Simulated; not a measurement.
# SnGaPt, a composed functional: a self-consistent calculation at fixed positions

Program: an electronic-structure code (development build), plane waves with its own PAW datasets. The cell is a known structure type with other elements put in, then strained and with its atoms displaced. It was generated, and needn't be a real material.

## Input

Lengths are in Å, energies in eV and positions fractional. Keys for the starting density, mixing and convergence are left out.

```yaml
crystal:
  lattice:
    - [0.00805, 3.202516, 3.24625]
    - [3.18731, 0.021255, 3.233045]
    - [3.17018, 3.172182, 0.038385]
  atoms:
    - { symbol: Sn, position: [0.493226, 0.543878, 0.363218] }
    - { symbol: Ga, position: [0.972496, 0.980902, 0.001722] }
    - { symbol: Pt, position: [0.224659, 0.24748, 0.275125] }
kpoints:
  mp_grid: { grid: [5, 5, 5], shift: [0.0, 0.5, 0.5] }
magnetization:
  spin_polarized: false
scf:
  occupations: { method: fermi_dirac, width: 0.1091 }
  lower_state_search: "off"
hamiltonian:
  pseudopotentials: { kind: paw }
  xc: { exchange: { slater: 0.65, rpw86: 0.35 }, correlation: lyp }
basis:
  ecutwfc: 420
```

## Result

- Free energy: -21925.5384 eV per cell, -7308.5128 eV per atom (its zero depends on the PAW datasets)
- Energy extrapolated to zero smearing: -21925.5192 eV per cell
- Valence electrons: 45
- k-points at the start of the run: 63
- Spin: not polarised

Electrons near each atom are the smooth valence density's integral over a sphere (radii in Å: Sn 1.40, Ga 1.40, Pt 1.40). The spheres may overlap, only waves up to 11 Å⁻¹ are summed, and the values aren't ionic charges.

| Atom | Electrons |
|---|---|
| Sn 1 | 12.39 |
| Ga 2 | 11.97 |
| Pt 3 | 17.11 |

Long-wave Fourier components of the smooth valence density, as its integral over the cell times exp(-iG·r), in electrons:

| h k l | d, Å | Re | Im |
|---|---|---|---|
| 1 1 1 | 3.710 | 1.75 | 10.1 |
| 1 0 0 | 3.697 | 2.41 | -11.3 |
| 0 1 0 | 3.677 | 1.03 | -9.00 |
| 0 0 1 | 3.651 | 1.77 | -19.8 |
| 1 1 0 | 3.220 | 6.00 | -1.28 |
| 1 0 1 | 3.176 | 3.09 | 8.18 |
| 0 1 1 | 3.175 | 5.10 | 7.33 |
| 2 1 1 | 2.280 | 19.3 | 8.47 |
| 1 2 1 | 2.270 | 20.4 | 5.29 |
| 1 0 -1 | 2.252 | 18.9 | -0.70 |
| 1 -1 0 | 2.249 | 20.8 | 3.36 |
| 0 1 -1 | 2.243 | 17.5 | -3.21 |
| 1 1 2 | 2.242 | 15.3 | 6.98 |
| 2 2 1 | 1.949 | 2.25 | -4.12 |

This state isn't known to be the ground state.
